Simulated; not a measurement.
# K2Zn2As2, a composed functional: a self-consistent calculation at fixed positions

Program: an electronic-structure code (development build), plane waves with its own PAW datasets. The cell is strained, with displaced atoms. It was generated, and needn't be a real material.

## Input

Lengths are in Å, energies in eV and positions fractional. Keys for the starting density, mixing and convergence are left out.

```yaml
crystal:
  lattice:
    - [4.057188, -0.022965, -0.023283]
    - [-2.048482, 3.575905, 0.008385]
    - [-0.05633, -0.009098, 9.957298]
  atoms:
    - { symbol: K, position: [0.998039, 0.005582, 0.001174] }
    - { symbol: K, position: [0.018162, 0.017553, 0.495892] }
    - { symbol: Zn, position: [0.31551, 0.657224, 0.750686] }
    - { symbol: Zn, position: [0.660825, 0.321282, 0.252401] }
    - { symbol: As, position: [0.316822, 0.649316, 0.249663] }
    - { symbol: As, position: [0.672897, 0.334087, 0.752209] }
kpoints:
  mp_grid: { grid: [5, 5, 2], shift: [0.0, 0.0, 0.0] }
magnetization:
  spin_polarized: false
scf:
  occupations: { method: cold, width: 0.0161 }
  lower_state_search: "off"
hamiltonian:
  pseudopotentials: { kind: paw }
  xc: { exchange: { slater: 0.52, rpw86: 0.48 }, correlation: lyp }
basis:
  ecutwfc: 420
```

## Result

- Free energy: -19209.0812 eV per cell, -3201.5135 eV per atom (its zero depends on the PAW datasets)
- Energy extrapolated to zero smearing: -19209.0812 eV per cell
- Valence electrons: 72
- k-points at the start of the run: 26
- Spin: not polarised

Electrons near each atom are the smooth valence density's integral over a sphere (radii in Å: K 1.40, Zn 1.40, As 1.40). The spheres may overlap, only waves up to 11 Å⁻¹ are summed, and the values aren't ionic charges.

| Atom | Electrons |
|---|---|
| K 1 | 7.86 |
| K 2 | 7.86 |
| Zn 3 | 11.53 |
| Zn 4 | 11.52 |
| As 5 | 14.26 |
| As 6 | 14.26 |

Long-wave Fourier components of the smooth valence density, as the integral over the cell of the density times exp(-iG·r), in electrons:

| h k l | d, Å | Re | Im |
|---|---|---|---|
| 0 0 1 | 9.957 | 0.11 | -0.27 |
| 0 0 2 | 4.978 | -32.5 | 0.96 |
| 0 1 0 | 3.564 | -9.81 | -2.09 |
| 1 -1 0 | 3.543 | -9.84 | 0.42 |
| 1 0 0 | 3.509 | -6.80 | -1.53 |
| 0 1 -1 | 3.358 | -2.70 | 0.74 |
| 0 1 1 | 3.354 | 2.65 | 0.18 |
| 1 -1 -1 | 3.348 | -3.70 | 0.97 |
| 1 -1 1 | 3.329 | 3.59 | -0.33 |
| 1 0 -1 | 3.321 | 3.84 | 0.30 |
| 0 0 3 | 3.319 | -0.20 | -0.54 |
| 1 0 1 | 3.298 | -3.78 | 1.01 |
| 0 1 -2 | 2.901 | 28.2 | 0.49 |
| 1 -1 -2 | 2.899 | 28.4 | 0.18 |

This state isn't known to be the ground state.
